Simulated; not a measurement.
# CoSiAs2S4, PBE: a self-consistent calculation at fixed positions

Program: an electronic-structure code (development build), plane waves with its own PAW datasets. The cell is a known structure type with other elements put in, at an estimated volume. It was generated, and needn't be a real material.

## Input

Lengths are in Å, energies in eV and positions fractional. Keys for the starting density, mixing and convergence are left out.

```yaml
crystal:
  lattice:
    - [0.0, 5.526778, 0.0]
    - [5.526778, 0.0, 0.0]
    - [2.763389, 2.763389, -5.415075]
  atoms:
    - { symbol: Co, position: [0.0, 0.0, 0.0] }
    - { symbol: Si, position: [0.5, 0.5, 0.0] }
    - { symbol: As, position: [0.75, 0.25, 0.5] }
    - { symbol: As, position: [0.25, 0.75, 0.5] }
    - { symbol: S, position: [0.3931, 0.3931, 0.7534] }
    - { symbol: S, position: [0.6069, 0.1465, 0.2466] }
    - { symbol: S, position: [0.8535, 0.8535, 0.7534] }
    - { symbol: S, position: [0.1465, 0.6069, 0.2466] }
kpoints:
  mp_grid: { grid: [4, 4, 4], shift: [0.0, 0.0, 0.5] }
magnetization:
  spin_polarized: false
scf:
  occupations: { method: cold, width: 0.0716 }
  lower_state_search: "off"
hamiltonian:
  pseudopotentials: { kind: paw }
  xc: pbe
basis:
  ecutwfc: 420
```

## Result

- Free energy: -19078.6020 eV per cell, -2384.8253 eV per atom (its zero depends on the PAW datasets)
- Energy extrapolated to zero smearing: -19078.6013 eV per cell
- Valence electrons: 75
- k-points at the start of the run: 11
- Spin: not polarised

Electrons near each atom are the smooth valence density's integral over a sphere (radii in Å: Co 1.39, Si 1.40, As 1.40, S 1.32). The spheres may overlap, only waves up to 11 Å⁻¹ are summed, and the values aren't ionic charges.

| Atom | Electrons |
|---|---|
| Co 1 | 16.23 |
| Si 2 | 3.61 |
| As 3 | 14.03 |
| As 4 | 14.03 |
| S 5 | 5.44 |
| S 6 | 5.44 |
| S 7 | 5.44 |
| S 8 | 5.44 |

Long-wave Fourier components of the smooth valence density, as its integral over the cell times exp(-iG·r), in electrons:

| h k l | d, Å | Re | Im |
|---|---|---|---|
| 0 0 1 | 5.415 | -7.42 | 0.00 |
| 0 1 0 | 4.923 | 11.1 | 0.00 |
| 0 1 1 | 4.923 | 11.1 | 0.00 |
| 1 0 0 | 4.923 | 11.1 | 0.00 |
| 1 0 1 | 4.923 | 11.1 | 0.00 |
| 1 1 1 | 3.908 | -6.97 | 0.00 |
| 1 -1 0 | 3.908 | -6.97 | 0.00 |
| 1 1 0 | 3.169 | 34.7 | 11.1 |
| 1 1 2 | 3.169 | 34.7 | -11.1 |
| 1 -1 1 | 3.169 | 34.7 | 11.1 |
| 1 -1 -1 | 3.169 | 34.7 | -11.1 |
| 0 1 2 | 3.022 | 12.6 | 0.00 |
| 0 1 -1 | 3.022 | 12.6 | 0.00 |
| 1 0 2 | 3.022 | 12.6 | 0.00 |

This state isn't known to be the ground state.
